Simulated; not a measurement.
# RhBi2, a composed functional: a self-consistent calculation at fixed positions

Program: an electronic-structure code (development build), plane waves with its own PAW datasets. The cell is a known structure type with other elements put in, then strained and with its atoms displaced. It was generated, and needn't be a real material.

## Input

Lengths are in Å, energies in eV and positions fractional. Keys for the starting density, mixing and convergence are left out.

```yaml
crystal:
  lattice:
    - [4.886939, -0.067139, -0.060269]
    - [-0.067139, 4.702471, -0.016852]
    - [-0.039703, -0.011102, 3.103743]
  atoms:
    - { symbol: Rh, position: [0.940889, 0.947573, 0.932482] }
    - { symbol: Bi, position: [0.955818, 0.516343, 0.495148] }
    - { symbol: Bi, position: [0.527733, 0.095154, 0.480396] }
kpoints:
  mp_grid: { grid: [4, 4, 6], shift: [0.0, 0.5, 0.0] }
magnetization:
  spin_polarized: false
scf:
  occupations: { method: methfessel_paxton, width: 0.1661 }
  lower_state_search: "off"
hamiltonian:
  pseudopotentials: { kind: paw }
  xc:
    exchange: { pbe: { weight: 1.0, kappa: 0.616, mu: 0.26 } }
    correlation: pbesol
basis:
  ecutwfc: 420
```

## Result

- Free energy: -31373.0537 eV per cell, -10457.6846 eV per atom (its zero depends on the PAW datasets)
- Energy extrapolated to zero smearing: -31373.0527 eV per cell
- Valence electrons: 47
- k-points at the start of the run: 48
- Spin: not polarised

Electrons near each atom are the smooth valence density's integral over a sphere (radii in Å: Rh 1.40, Bi 1.40). The spheres may overlap, only waves up to 11 Å⁻¹ are summed, and the values aren't ionic charges.

| Atom | Electrons |
|---|---|
| Rh 1 | 16.56 |
| Bi 2 | 13.12 |
| Bi 3 | 13.03 |

Long-wave Fourier components of the smooth valence density, as its integral over the cell times exp(-iG·r), in electrons:

| h k l | d, Å | Re | Im |
|---|---|---|---|
| 1 0 0 | 4.884 | 12.9 | 10.3 |
| 0 1 0 | 4.701 | 11.3 | -0.60 |
| 1 -1 0 | 3.436 | -4.64 | -6.54 |
| 1 1 0 | 3.340 | -6.03 | 12.2 |
| 0 0 1 | 3.103 | -6.21 | 3.33 |
| 1 0 -1 | 2.650 | 9.51 | -4.15 |
| 0 1 -1 | 2.599 | 11.0 | 2.67 |
| 1 0 1 | 2.590 | 6.80 | 4.43 |
| 0 1 1 | 2.581 | 7.47 | 9.05 |
| 2 0 0 | 2.442 | 17.3 | 7.12 |
| 0 2 0 | 2.350 | 14.3 | -1.33 |
| 1 -1 -1 | 2.317 | 18.3 | 0.54 |
| 1 1 -1 | 2.300 | 16.8 | -1.27 |
| 1 -1 1 | 2.289 | 17.0 | 8.78 |

This state isn't known to be the ground state.
